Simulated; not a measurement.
# Mn2F4, B3LYP: a self-consistent calculation at fixed positions

Program: an electronic-structure code (development build), plane waves with its own PAW datasets. The cell is strained, with displaced atoms. It was generated, and needn't be a real material.

## Input

Lengths are in Å, energies in eV and positions fractional. Keys for the starting density, mixing and convergence are left out.

```yaml
crystal:
  lattice:
    - [4.930694, -0.043621, -0.010295]
    - [-0.043621, 4.940721, -0.030634]
    - [-0.006992, -0.020806, 3.315715]
  atoms:
    - { symbol: Mn, position: [0.007279, 0.964808, 0.944644], spin: 4.5 }
    - { symbol: Mn, position: [0.560517, 0.466369, 0.471981], spin: -4.5 }
    - { symbol: F, position: [0.267897, 0.31215, 0.916374] }
    - { symbol: F, position: [0.213238, 0.784268, 0.456671] }
    - { symbol: F, position: [0.691692, 0.709106, 0.945995] }
    - { symbol: F, position: [0.749396, 0.197889, 0.509976] }
kpoints:
  mp_grid: { grid: [4, 4, 5], shift: [0, 0, 0] }
magnetization:
  spin_polarized: true
scf:
  occupations: { method: fermi_dirac }
hamiltonian:
  pseudopotentials: { kind: paw }
  xc: b3lyp
basis:
  ecutwfc: 420
```

## Result

- Free energy: -11057.2088 eV per cell, -1842.8681 eV per atom (its zero depends on the PAW datasets)
- Energy extrapolated to zero smearing: -11057.2088 eV per cell
- Valence electrons: 58
- k-points at the start of the run: 42
- Spin: collinear
- Total spin moment of the cell: about 0.0 μB

Electrons near each atom are the smooth valence density's integral over a sphere (radii in Å: Mn 1.40, F 0.96). The spheres may overlap, only waves up to 11 Å⁻¹ are summed, and the values aren't ionic charges. The spin moments are the program's own, from other spheres that don't overlap.

| Atom | Electrons | Spin moment, μB |
|---|---|---|
| Mn 1 | 13.98 | 4.10 |
| Mn 2 | 14.98 | -3.54 |
| F 3 | 6.73 | -0.02 |
| F 4 | 6.73 | 0.07 |
| F 5 | 6.78 | -0.03 |
| F 6 | 6.91 | -0.06 |

Long-wave Fourier components of the smooth valence density, as its integral over the cell times exp(-iG·r), in electrons:

| h k l | d, Å | Re | Im |
|---|---|---|---|
| 0 1 0 | 4.940 | -0.71 | 0.58 |
| 1 0 0 | 4.930 | -0.74 | 3.77 |
| 1 -1 0 | 3.521 | 20.6 | -7.58 |
| 1 1 0 | 3.459 | 23.2 | 1.50 |
| 0 0 1 | 3.316 | -1.38 | 5.46 |
| 0 1 -1 | 2.769 | 11.4 | 1.37 |
| 1 0 -1 | 2.757 | 14.7 | -7.93 |
| 1 0 1 | 2.746 | 14.8 | -0.53 |
| 0 1 1 | 2.737 | 14.0 | 7.95 |
| 0 2 0 | 2.470 | 0.61 | 7.80 |
| 2 0 0 | 2.465 | -1.88 | -11.6 |
| 1 -1 1 | 2.421 | 16.5 | 11.3 |
| 1 1 -1 | 2.408 | -15.8 | 3.66 |
| 1 -1 -1 | 2.407 | 19.6 | -1.60 |

This state isn't known to be the ground state.
